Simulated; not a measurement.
# Ca4C6Li2H2, a composed functional: a self-consistent calculation at fixed positions

Program: an electronic-structure code (development build), plane waves with its own PAW datasets. The cell matches entry 4103659 of the Crystallography Open Database, at 0.995 times its volume per atom.

## Input

Lengths are in Å, energies in eV and positions fractional. Keys for the starting density, mixing and convergence are left out.

```yaml
crystal:
  lattice:
    - [6.812349, 0.0, 0.0]
    - [0.0, 6.812349, 0.0]
    - [0.0, 0.0, 3.745614]
  atoms:
    - { symbol: Ca, position: [0.18142, 0.68142, 0.5] }
    - { symbol: Ca, position: [0.31858, 0.18142, 0.5] }
    - { symbol: Ca, position: [0.81858, 0.31858, 0.5] }
    - { symbol: Ca, position: [0.68142, 0.81858, 0.5] }
    - { symbol: C, position: [0.63735, 0.13735, 0.0] }
    - { symbol: C, position: [0.86265, 0.63735, 0.0] }
    - { symbol: C, position: [0.36265, 0.86265, 0.0] }
    - { symbol: C, position: [0.13735, 0.36265, 0.0] }
    - { symbol: C, position: [0.0, 0.5, 0.0] }
    - { symbol: C, position: [0.5, 0.0, 0.0] }
    - { symbol: Li, position: [0.0, 0.0, 0.0] }
    - { symbol: Li, position: [0.5, 0.5, 0.0] }
    - { symbol: H, position: [0.0, 0.0, 0.5] }
    - { symbol: H, position: [0.5, 0.5, 0.5] }
kpoints:
  mp_grid: { grid: [3, 3, 5], shift: [0.5, 0.5, 0.0] }
magnetization:
  spin_polarized: false
scf:
  occupations: { method: fermi_dirac }
  lower_state_search: "off"
hamiltonian:
  pseudopotentials: { kind: paw }
  xc: { exchange: r2scan, correlation: pbe }
basis:
  ecutwfc: 500
```

## Result

- Free energy: -9245.4168 eV per cell, -660.3869 eV per atom (its zero depends on the PAW datasets)
- Energy extrapolated to zero smearing: -9245.4168 eV per cell
- Valence electrons: 72
- k-points at the start of the run: 9
- Spin: not polarised

Electrons near each atom are the smooth valence density's integral over a sphere (radii in Å: Ca 1.40, C 1.06, Li 1.40, H 0.66). The spheres may overlap, only waves up to 11 Å⁻¹ are summed, and the values aren't ionic charges.

| Atom | Electrons |
|---|---|
| Ca 1 | 8.52 |
| Ca 2 | 8.52 |
| Ca 3 | 8.52 |
| Ca 4 | 8.52 |
| C 5 | 4.19 |
| C 6 | 4.19 |
| C 7 | 4.19 |
| C 8 | 4.19 |
| C 9 | 4.75 |
| C 10 | 4.75 |
| Li 11 | 2.80 |
| Li 12 | 2.80 |
| H 13 | 0.68 |
| H 14 | 0.68 |

Long-wave Fourier components of the smooth valence density, as its integral over the cell times exp(-iG·r), in electrons:

| h k l | d, Å | Re | Im |
|---|---|---|---|
| 1 1 0 | 4.817 | -10.8 | 0.00 |
| 1 -1 0 | 4.817 | -10.8 | 0.00 |
| 0 0 1 | 3.746 | -6.39 | 0.00 |
| 0 2 0 | 3.406 | -7.33 | 0.00 |
| 2 0 0 | 3.406 | -7.33 | 0.00 |
| 1 2 0 | 3.047 | -8.08 | 0.00 |
| 1 -2 0 | 3.047 | 8.08 | 0.00 |
| 2 1 0 | 3.047 | 8.08 | 0.00 |
| 2 -1 0 | 3.047 | -8.08 | 0.00 |
| 1 1 1 | 2.957 | -2.52 | 0.00 |
| 1 1 -1 | 2.957 | -2.52 | 0.00 |
| 1 -1 1 | 2.957 | -2.52 | 0.00 |
| 1 -1 -1 | 2.957 | -2.52 | 0.00 |
| 0 2 1 | 2.520 | 16.8 | 0.00 |

This state isn't known to be the ground state.
